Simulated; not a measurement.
# CaN3O2H2, PBE: a self-consistent calculation at fixed positions

Program: an electronic-structure code (development build), plane waves with its own PAW datasets. The system is an isolated atom, molecule or cluster in a periodic box.

## Input

Lengths are in Å, energies in eV and positions fractional. Keys for the starting density, mixing and convergence are left out.

```yaml
crystal:
  lattice:
    - [14.539369, 0.0, 0.0]
    - [0.0, 14.722988, 0.0]
    - [0.0, 0.0, 15.942335]
  atoms:
    - { symbol: Ca, position: [0.460589917, 0.481967361, 0.484414511] }
    - { symbol: "N", position: [0.622660485, 0.459228508, 0.516454582] }
    - { symbol: "N", position: [0.40327462, 0.627366508, 0.507009903] }
    - { symbol: "N", position: [0.377339515, 0.372633492, 0.420338684] }
    - { symbol: O, position: [0.426957042, 0.431031539, 0.614298986] }
    - { symbol: H, position: [0.416750973, 0.4790592, 0.655867342] }
    - { symbol: O, position: [0.5100875, 0.536301344, 0.344132658] }
    - { symbol: H, position: [0.526289715, 0.598141241, 0.345766847] }
kpoints:
  mp_grid: { grid: [1, 1, 1], shift: [0.0, 0.0, 0.0] }
magnetization:
  spin_polarized: false
scf:
  occupations: { method: gaussian, width: 0.0181 }
  lower_state_search: "off"
hamiltonian:
  pseudopotentials: { kind: paw }
  xc: pbe
total_charge: 1
basis:
  ecutwfc: 420
```

## Result

- Free energy: -4105.7027 eV per cell, -513.2128 eV per atom (its zero depends on the PAW datasets)
- Energy extrapolated to zero smearing: -4105.6946 eV per cell
- Valence electrons: 38
- k-points at the start of the run: 1
- Spin: not polarised

Electrons near each atom are the smooth valence density's integral over a sphere (radii in Å: Ca 1.40, N 1.02, O 0.95, H 0.66). The spheres may overlap, only waves up to 11 Å⁻¹ are summed, and the values aren't ionic charges.

| Atom | Electrons |
|---|---|
| Ca 1 | 8.64 |
| N 2 | 4.00 |
| N 3 | 4.05 |
| N 4 | 4.05 |
| O 5 | 5.58 |
| H 6 | 1.01 |
| O 7 | 5.57 |
| H 8 | 1.11 |

Long-wave Fourier components of the smooth valence density, as its integral over the cell times exp(-iG·r), in electrons:

| h k l | d, Å | Re | Im |
|---|---|---|---|
| 0 0 1 | 15.942 | -31.8 | -3.54 |
| 0 1 0 | 14.723 | -33.3 | -3.12 |
| 1 0 0 | 14.539 | -32.6 | -7.57 |
| 0 1 1 | 10.816 | 29.2 | 5.75 |
| 0 1 -1 | 10.816 | 26.2 | -0.28 |
| 1 0 1 | 10.743 | 27.5 | 9.91 |
| 1 0 -1 | 10.743 | 26.6 | 3.00 |
| 1 1 0 | 10.345 | 27.7 | 7.55 |
| 1 -1 0 | 10.345 | 30.0 | 3.40 |
| 1 1 1 | 8.678 | -25.7 | -8.92 |
| 1 1 -1 | 8.678 | -20.8 | -4.03 |
| 1 -1 1 | 8.678 | -23.3 | -6.40 |
| 1 -1 -1 | 8.678 | -25.3 | 1.03 |
| 0 0 2 | 7.971 | 18.0 | 3.75 |

This state isn't known to be the ground state.
